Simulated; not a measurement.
# GdRh2Mn2, PBE with spin-orbit coupling: a self-consistent calculation at fixed positions

Program: an electronic-structure code (development build), plane waves with its own PAW datasets. The cell is a known structure type with other elements put in, at an estimated volume. It was generated, and needn't be a real material.

## Input

Lengths are in Å, energies in eV and positions fractional. Keys for the starting density, mixing and convergence are left out.

```yaml
crystal:
  lattice:
    - [0.0, 3.94659885, 0.0]
    - [3.94659885, 0.0, 0.0]
    - [1.97329942, 1.97329942, -4.91940735]
  atoms:
    - { symbol: Gd, position: [0.0, 0.0, 0.0], spin: 7, spin_axis: [0.3489, 0.3489, -0.86979] }
    - { symbol: Rh, position: [0.75, 0.25, 0.5], spin: -1, spin_axis: [0.3489, 0.3489, -0.86979] }
    - { symbol: Rh, position: [0.25, 0.75, 0.5], spin: 1, spin_axis: [0.3489, 0.3489, -0.86979] }
    - { symbol: Mn, position: [0.375, 0.375, 0.25], spin: -4.5, spin_axis: [0.3489, 0.3489, -0.86979] }
    - { symbol: Mn, position: [0.625, 0.625, 0.75], spin: 4.5, spin_axis: [0.3489, 0.3489, -0.86979] }
kpoints:
  mp_grid: { grid: [5, 5, 4], shift: [0.0, 0.0, 0.5] }
magnetization:
  noncollinear: true
  spin_orbit: true
scf:
  occupations: { method: fermi_dirac }
hamiltonian:
  pseudopotentials: { kind: paw_fr }
  xc: pbe
basis:
  ecutwfc: 420
```

## Result

- Free energy: -29950.0927 eV per cell, -5990.0185 eV per atom (its zero depends on the PAW datasets)
- Energy extrapolated to zero smearing: -29950.0309 eV per cell
- Valence electrons: 82
- k-points at the start of the run: 100
- Spin: spinor wavefunctions
- Total spin moment of the cell: about (-0.2, -0.2, -7.0) μB

Electrons near each atom are the smooth valence density's integral over a sphere (radii in Å: Gd 1.40, Rh 1.40, Mn 1.40). The spheres may overlap, only waves up to 11 Å⁻¹ are summed, and the values aren't ionic charges. The spin moments are the program's own, under a smooth weight round each atom that overlaps its neighbours', so an atom can show some of a neighbour's spin and they needn't add up to the total.

| Atom | Electrons | Spin moment (x, y, z), μB |
|---|---|---|
| Gd 1 | 15.82 | -0.20, -0.21, -6.61 |
| Rh 2 | 16.75 | 0.00, 0.00, 0.01 |
| Rh 3 | 16.75 | 0.00, 0.00, 0.01 |
| Mn 4 | 15.20 | -0.02, -0.02, 2.38 |
| Mn 5 | 15.20 | 0.03, 0.03, -2.35 |

Long-wave Fourier components of the smooth valence density, as its integral over the cell times exp(-iG·r), in electrons:

| h k l | d, Å | Re | Im |
|---|---|---|---|
| 0 0 1 | 4.919 | -14.1 | 0.00 |
| 0 1 0 | 3.663 | -4.27 | 0.00 |
| 1 0 0 | 3.663 | -4.27 | 0.00 |
| 0 1 1 | 3.663 | -4.27 | 0.00 |
| 1 0 1 | 3.663 | -4.27 | 0.00 |
| 1 1 1 | 2.791 | 9.51 | 0.00 |
| 1 -1 0 | 2.791 | 9.51 | 0.00 |
| 0 1 -1 | 2.522 | 21.8 | 0.00 |
| 1 0 -1 | 2.522 | 21.8 | 0.00 |
| 0 1 2 | 2.522 | 21.8 | 0.00 |
| 1 0 2 | 2.522 | 21.8 | 0.00 |
| 0 0 2 | 2.460 | 8.05 | -0.01 |
| 1 1 0 | 2.427 | 25.7 | 0.00 |
| 1 -1 1 | 2.427 | 25.7 | 0.00 |

This state isn't known to be the ground state.
